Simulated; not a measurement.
# Cu4Te6Hf2, r2SCAN: a self-consistent calculation at fixed positions

Program: an electronic-structure code (development build), plane waves with its own PAW datasets. The cell is strained, with displaced atoms. It was generated, and needn't be a real material.

## Input

Lengths are in Å, energies in eV and positions fractional. Keys for the starting density, mixing and convergence are left out.

```yaml
crystal:
  lattice:
    - [0.046092, 4.023656, -0.01639]
    - [9.480303, -1.897065, -0.073298]
    - [0.904584, 0.039172, -7.053686]
  atoms:
    - { symbol: Cu, position: [0.974276, 0.914295, 0.123694] }
    - { symbol: Cu, position: [0.077221, 0.109364, 0.821053] }
    - { symbol: Te, position: [0.43423, 0.82587, 0.338617] }
    - { symbol: Te, position: [0.582125, 0.15071, 0.63512] }
    - { symbol: Te, position: [0.257594, 0.524967, 0.793715] }
    - { symbol: Te, position: [0.780424, 0.531467, 0.225471] }
    - { symbol: Cu, position: [0.327158, 0.566164, 0.39694] }
    - { symbol: Cu, position: [0.712276, 0.429415, 0.601141] }
    - { symbol: Te, position: [0.950564, 0.826978, 0.80146] }
    - { symbol: Te, position: [0.132642, 0.173116, 0.179079] }
    - { symbol: Hf, position: [0.358663, 0.720037, 0.050615] }
    - { symbol: Hf, position: [0.62449, 0.291859, 0.953137] }
kpoints:
  mp_grid: { grid: [5, 2, 3], shift: [0.0, 0.0, 0.5] }
magnetization:
  spin_polarized: false
scf:
  occupations: { method: cold, width: 0.1491 }
  lower_state_search: "off"
hamiltonian:
  pseudopotentials: { kind: paw }
  xc: r2scan
basis:
  ecutwfc: 500
```

## Result

- Free energy: -99963.2558 eV per cell, -8330.2713 eV per atom (its zero depends on the PAW datasets)
- Energy extrapolated to zero smearing: -99963.2558 eV per cell
- Valence electrons: 224
- k-points at the start of the run: 16
- Spin: not polarised

Electrons near each atom are the smooth valence density's integral over a sphere (radii in Å: Cu 1.40, Te 1.40, Hf 1.40). The spheres may overlap, only waves up to 11 Å⁻¹ are summed, and the values aren't ionic charges.

| Atom | Electrons |
|---|---|
| Cu 1 | 18.82 |
| Cu 2 | 18.91 |
| Te 3 | 14.51 |
| Te 4 | 14.34 |
| Te 5 | 14.31 |
| Te 6 | 14.45 |
| Cu 7 | 19.03 |
| Cu 8 | 18.64 |
| Te 9 | 14.35 |
| Te 10 | 14.37 |
| Hf 11 | 24.39 |
| Hf 12 | 24.03 |

Long-wave Fourier components of the smooth valence density, as the integral over the cell of the density times exp(-iG·r), in electrons:

| h k l | d, Å | Re | Im |
|---|---|---|---|
| 0 1 0 | 9.414 | -14.4 | 4.16 |
| 0 0 1 | 7.045 | 36.9 | 1.80 |
| 0 1 1 | 6.048 | 58.5 | 5.62 |
| 0 1 -1 | 5.306 | -12.1 | 0.06 |
| 0 2 0 | 4.707 | -7.56 | -8.49 |
| 0 2 1 | 4.185 | -37.8 | 5.48 |
| 1 0 0 | 3.952 | -8.45 | -9.18 |
| 1 -1 0 | 3.916 | 4.40 | -7.21 |
| 0 2 -1 | 3.690 | -40.0 | 4.36 |
| 0 0 2 | 3.523 | -10.1 | -4.67 |
| 1 0 1 | 3.501 | 4.26 | -3.00 |
| 0 1 2 | 3.457 | -18.8 | -11.9 |
| 1 -1 -1 | 3.453 | -3.61 | -4.11 |
| 1 1 0 | 3.421 | 66.9 | -5.21 |

This state isn't known to be the ground state.
